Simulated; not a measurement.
# Pb4Mg4Ba2, a composed functional: a self-consistent calculation at fixed positions

Program: an electronic-structure code (development build), plane waves with its own PAW datasets. The cell matches entry 7222660 of the Crystallography Open Database, at 1.050 times its volume per atom.

## Input

Lengths are in Å, energies in eV and positions fractional. Keys for the starting density, mixing and convergence are left out.

```yaml
crystal:
  lattice:
    - [5.081669, 0.0, 0.0]
    - [0.0, 5.081669, 0.0]
    - [0.0, 0.0, 12.307801]
  atoms:
    - { symbol: Pb, position: [0.0, 0.5, 0.867] }
    - { symbol: Pb, position: [0.5, 0.0, 0.133] }
    - { symbol: Mg, position: [0.0, 0.0, 0.0] }
    - { symbol: Mg, position: [0.5, 0.5, 0.0] }
    - { symbol: Mg, position: [0.0, 0.5, 0.631] }
    - { symbol: Mg, position: [0.5, 0.0, 0.369] }
    - { symbol: Ba, position: [0.0, 0.5, 0.253] }
    - { symbol: Ba, position: [0.5, 0.0, 0.747] }
    - { symbol: Pb, position: [0.0, 0.0, 0.5] }
    - { symbol: Pb, position: [0.5, 0.5, 0.5] }
kpoints:
  mp_grid: { grid: [4, 4, 2], shift: [0.0, 0.0, 0.5] }
magnetization:
  spin_polarized: false
scf:
  occupations: { method: gaussian, width: 0.201 }
  lower_state_search: "off"
hamiltonian:
  pseudopotentials: { kind: paw }
  xc:
    exchange: { pbe: { weight: 1.0, kappa: 0.828, mu: 0.1106 } }
    correlation: pbe
basis:
  ecutwfc: 420
```

## Result

- Free energy: -66175.5097 eV per cell, -6617.5510 eV per atom (its zero depends on the PAW datasets)
- Energy extrapolated to zero smearing: -66175.4831 eV per cell
- Valence electrons: 116
- k-points at the start of the run: 6
- Spin: not polarised

Electrons near each atom are the smooth valence density's integral over a sphere (radii in Å: Pb 1.40, Mg 1.40, Ba 1.40). The spheres may overlap, only waves up to 11 Å⁻¹ are summed, and the values aren't ionic charges.

| Atom | Electrons |
|---|---|
| Pb 1 | 12.14 |
| Pb 2 | 12.14 |
| Mg 3 | 8.81 |
| Mg 4 | 8.81 |
| Mg 5 | 8.90 |
| Mg 6 | 8.90 |
| Ba 7 | 7.32 |
| Ba 8 | 7.32 |
| Pb 9 | 12.07 |
| Pb 10 | 12.07 |

Long-wave Fourier components of the smooth valence density, as its integral over the cell times exp(-iG·r), in electrons:

| h k l | d, Å | Re | Im |
|---|---|---|---|
| 0 0 1 | 12.308 | -2.97 | 0.00 |
| 0 0 2 | 6.154 | 23.1 | 0.00 |
| 0 1 1 | 4.697 | 0.00 | -15.9 |
| 0 1 -1 | 4.697 | 0.00 | 15.9 |
| 1 0 1 | 4.697 | 0.00 | 15.9 |
| 1 0 -1 | 4.697 | 0.00 | -15.9 |
| 0 0 3 | 4.103 | -6.23 | 0.00 |
| 0 1 2 | 3.918 | 0.00 | -3.67 |
| 0 1 -2 | 3.918 | 0.00 | 3.67 |
| 1 0 2 | 3.918 | 0.00 | 3.67 |
| 1 0 -2 | 3.918 | 0.00 | -3.67 |
| 1 1 0 | 3.593 | -8.93 | 0.00 |
| 1 -1 0 | 3.593 | -8.93 | 0.00 |
| 1 1 1 | 3.449 | -3.34 | 0.00 |

This state isn't known to be the ground state.
